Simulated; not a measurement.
# SnSe4K2Hg, PBE: a self-consistent calculation at fixed positions

Program: an electronic-structure code (development build), plane waves with its own PAW datasets. The cell is a crystal's, with a point defect. It was generated, and needn't be a real material.

## Input

Lengths are in Å, energies in eV and positions fractional. Keys for the starting density, mixing and convergence are left out.

```yaml
crystal:
  lattice:
    - [-4.2542, 3.817808, 3.493839]
    - [4.300316, -3.952895, 3.704202]
    - [4.145221, 3.843916, -3.650665]
  atoms:
    - { symbol: Sn, position: [0.470892, 0.450982, 0.979708] }
    - { symbol: Se, position: [0.966813, 0.949214, 0.958064] }
    - { symbol: K, position: [0.484605, 0.997878, 0.489081] }
    - { symbol: K, position: [0.99203, 0.519509, 0.491971] }
    - { symbol: Se, position: [0.558499, 0.578103, 0.650419] }
    - { symbol: Se, position: [0.435955, 0.09175, 0.991399] }
    - { symbol: Hg, position: [0.893666, 0.965818, 0.398227] }
    - { symbol: Se, position: [0.057025, 0.428396, 0.962429] }
kpoints:
  mp_grid: { grid: [4, 3, 3], shift: [0.0, 0.0, 0.5] }
magnetization:
  spin_polarized: false
scf:
  occupations: { method: fermi_dirac }
  lower_state_search: "off"
hamiltonian:
  pseudopotentials: { kind: paw }
  xc: pbe
basis:
  ecutwfc: 420
```

## Result

- Free energy: -44792.3420 eV per cell, -5599.0427 eV per atom (its zero depends on the PAW datasets)
- Energy extrapolated to zero smearing: -44792.2750 eV per cell
- Valence electrons: 116
- k-points at the start of the run: 19
- Spin: not polarised

Electrons near each atom are the smooth valence density's integral over a sphere (radii in Å: Sn 1.40, Se 1.40, K 1.40, Hg 1.40). The spheres may overlap, only waves up to 11 Å⁻¹ are summed, and the values aren't ionic charges.

| Atom | Electrons |
|---|---|
| Sn 1 | 12.28 |
| Se 2 | 14.84 |
| K 3 | 7.85 |
| K 4 | 7.84 |
| Se 5 | 14.98 |
| Se 6 | 15.03 |
| Hg 7 | 18.55 |
| Se 8 | 14.89 |

Long-wave Fourier components of the smooth valence density, as its integral over the cell times exp(-iG·r), in electrons:

| h k l | d, Å | Re | Im |
|---|---|---|---|
| 1 -1 0 | 5.748 | 23.0 | 3.05 |
| 0 0 1 | 5.597 | 16.5 | 9.55 |
| 0 1 0 | 5.508 | 5.82 | -1.64 |
| 1 0 -1 | 5.444 | -4.34 | -6.78 |
| 0 1 -1 | 5.347 | -2.80 | -0.18 |
| 1 0 0 | 5.143 | 3.07 | 5.63 |
| 1 -1 -1 | 4.221 | -1.26 | -14.0 |
| 1 -1 1 | 3.828 | 1.53 | -3.94 |
| 1 1 -1 | 3.597 | -17.8 | 5.97 |
| 1 -2 0 | 3.359 | 9.48 | -26.2 |
| 2 -1 -1 | 3.278 | 0.17 | 22.8 |
| 1 0 -2 | 3.270 | 9.26 | -33.9 |
| 0 1 1 | 3.248 | -4.42 | -32.4 |
| 1 -2 1 | 3.215 | 11.7 | -35.3 |

This state isn't known to be the ground state.
